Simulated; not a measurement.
# Cu2Ba2Te6Y2, r2SCAN with spin-orbit coupling: a self-consistent calculation at fixed positions

Program: an electronic-structure code (development build), plane waves with its own PAW datasets. The cell is strained, with displaced atoms. It was generated, and needn't be a real material.

## Input

Lengths are in Å, energies in eV and positions fractional. Keys for the starting density, mixing and convergence are left out.

```yaml
crystal:
  lattice:
    - [4.330561, -0.024931, -0.121383]
    - [2.206935, -7.255352, -0.197733]
    - [0.311305, -0.210362, -11.344077]
  atoms:
    - { symbol: Cu, position: [0.469402, 0.050162, 0.757844] }
    - { symbol: Cu, position: [0.562395, 0.917129, 0.236035] }
    - { symbol: Ba, position: [0.737639, 0.487447, 0.725021] }
    - { symbol: Ba, position: [0.228376, 0.487516, 0.23103] }
    - { symbol: Te, position: [0.377941, 0.275407, 0.940139] }
    - { symbol: Te, position: [0.619171, 0.735391, 0.43905] }
    - { symbol: Te, position: [0.668128, 0.721269, 0.04636] }
    - { symbol: Te, position: [0.37085, 0.285281, 0.553526] }
    - { symbol: "Y", position: [0.956476, 0.990687, 0.001131] }
    - { symbol: "Y", position: [0.999832, 0.973221, 0.515724] }
    - { symbol: Te, position: [0.020712, 0.845932, 0.736697] }
    - { symbol: Te, position: [0.932682, 0.153676, 0.239732] }
kpoints:
  mp_grid: { grid: [4, 3, 2], shift: [0.5, 0.5, 0.0] }
magnetization:
  noncollinear: true
  spin_orbit: true
scf:
  occupations: { method: fermi_dirac }
hamiltonian:
  pseudopotentials: { kind: paw_fr }
  xc: r2scan
basis:
  ecutwfc: 500
```

## Result

- Free energy: -74787.6414 eV per cell, -6232.3034 eV per atom (its zero depends on the PAW datasets)
- Energy extrapolated to zero smearing: -74787.6412 eV per cell
- Valence electrons: 176
- k-points at the start of the run: 12
- Spin: spinor wavefunctions, with every site's spin moment under 0.01 μB

Electrons near each atom are the smooth valence density's integral over a sphere (radii in Å: Cu 1.40, Ba 1.40, Te 1.40, Y 1.40). The spheres may overlap, only waves up to 11 Å⁻¹ are summed, and the values aren't ionic charges.

| Atom | Electrons |
|---|---|
| Cu 1 | 18.49 |
| Cu 2 | 18.45 |
| Ba 3 | 7.38 |
| Ba 4 | 7.37 |
| Te 5 | 14.27 |
| Te 6 | 14.32 |
| Te 7 | 14.34 |
| Te 8 | 14.24 |
| Y 9 | 8.89 |
| Y 10 | 8.92 |
| Te 11 | 14.42 |
| Te 12 | 14.29 |

Long-wave Fourier components of the smooth valence density, as the integral over the cell of the density times exp(-iG·r), in electrons:

| h k l | d, Å | Re | Im |
|---|---|---|---|
| 0 0 1 | 11.325 | 2.20 | 1.46 |
| 0 1 0 | 7.239 | 42.4 | 4.41 |
| 0 1 1 | 6.204 | 12.0 | -0.20 |
| 0 1 -1 | 5.999 | -7.84 | -3.43 |
| 0 0 2 | 5.662 | -16.3 | -8.23 |
| 0 1 2 | 4.542 | -23.1 | -0.38 |
| 0 1 -2 | 4.382 | -25.9 | 0.90 |
| 1 1 0 | 4.156 | -30.9 | 8.74 |
| 1 0 0 | 4.133 | -25.8 | 10.1 |
| 1 1 1 | 3.984 | -25.9 | 3.38 |
| 1 0 1 | 3.936 | 16.8 | 2.67 |
| 1 0 -1 | 3.831 | -17.3 | 5.44 |
| 1 1 -1 | 3.824 | 16.2 | 1.53 |
| 0 0 3 | 3.775 | -3.65 | 2.58 |

This state isn't known to be the ground state.
